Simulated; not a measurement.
# Sc5Pd4Si6, PBE: a self-consistent calculation at fixed positions

Program: an electronic-structure code (development build), plane waves with its own PAW datasets. The cell is a slab in vacuum. It was generated, and needn't be a real material.

## Input

Lengths are in Å, energies in eV and positions fractional. Keys for the starting density, mixing and convergence are left out.

```yaml
crystal:
  lattice:
    - [4.082766, 0.0, 0.0]
    - [2.217552, 8.378497, 0.0]
    - [0.0, 0.0, 17.672814]
  atoms:
    - { symbol: Sc, position: [0.981007, 0.979907, 0.025649] }
    - { symbol: Sc, position: [0.150191, 0.635647, 0.148204] }
    - { symbol: Sc, position: [0.441044, 0.019765, 0.355392] }
    - { symbol: Sc, position: [0.240875, 0.43458, 0.325245] }
    - { symbol: Sc, position: [0.37527, 0.207056, 0.1739] }
    - { symbol: Pd, position: [0.980141, 0.938528, 0.221502] }
    - { symbol: Pd, position: [0.863931, 0.24467, 0.425396] }
    - { symbol: Pd, position: [0.622882, 0.685852, 0.287542] }
    - { symbol: Pd, position: [0.764262, 0.373616, 0.06413] }
    - { symbol: Si, position: [0.078191, 0.767491, 0.3539] }
    - { symbol: Si, position: [0.319745, 0.275413, 0.01776] }
    - { symbol: Si, position: [0.535352, 0.877567, 0.145385] }
    - { symbol: Si, position: [0.623929, 0.709714, 0.032033] }
    - { symbol: Si, position: [0.760492, 0.437052, 0.204664] }
    - { symbol: Si, position: [0.884396, 0.19833, 0.278712] }
kpoints:
  mp_grid: { grid: [5, 2, 1], shift: [0.5, 0.0, 0.0] }
magnetization:
  spin_polarized: false
scf:
  occupations: { method: fermi_dirac }
  lower_state_search: "off"
hamiltonian:
  pseudopotentials: { kind: paw }
  xc: pbe
basis:
  ecutwfc: 420
```

## Result

- Free energy: -42391.2944 eV per cell, -2826.0863 eV per atom (its zero depends on the PAW datasets)
- Energy extrapolated to zero smearing: -42391.1450 eV per cell
- Valence electrons: 151
- k-points at the start of the run: 6
- Spin: not polarised

Electrons near each atom are the smooth valence density's integral over a sphere (radii in Å: Sc 1.40, Pd 1.40, Si 1.40). The spheres may overlap, only waves up to 11 Å⁻¹ are summed, and the values aren't ionic charges.

| Atom | Electrons |
|---|---|
| Sc 1 | 9.24 |
| Sc 2 | 9.48 |
| Sc 3 | 9.38 |
| Sc 4 | 9.40 |
| Sc 5 | 9.56 |
| Pd 6 | 17.43 |
| Pd 7 | 17.10 |
| Pd 8 | 17.37 |
| Pd 9 | 17.39 |
| Si 10 | 3.26 |
| Si 11 | 3.26 |
| Si 12 | 3.43 |
| Si 13 | 3.07 |
| Si 14 | 3.53 |
| Si 15 | 3.58 |

Long-wave Fourier components of the smooth valence density, as its integral over the cell times exp(-iG·r), in electrons:

| h k l | d, Å | Re | Im |
|---|---|---|---|
| 0 0 1 | 17.673 | 18.0 | -103 |
| 0 0 2 | 8.836 | -18.3 | -2.79 |
| 0 1 0 | 8.379 | 3.74 | -12.0 |
| 0 1 1 | 7.571 | -0.60 | 1.73 |
| 0 1 -1 | 7.571 | -5.74 | 7.76 |
| 0 1 2 | 6.080 | -0.46 | -23.6 |
| 0 1 -2 | 6.080 | -8.41 | -31.1 |
| 0 0 3 | 5.891 | 17.6 | -13.7 |
| 0 1 3 | 4.819 | -35.9 | 12.6 |
| 0 1 -3 | 4.819 | 27.1 | -5.86 |
| 0 0 4 | 4.418 | 4.00 | -9.51 |
| 0 2 0 | 4.189 | -7.60 | 9.08 |
| 0 2 1 | 4.076 | 12.2 | 16.5 |
| 0 2 -1 | 4.076 | 10.3 | 9.96 |

This state isn't known to be the ground state.
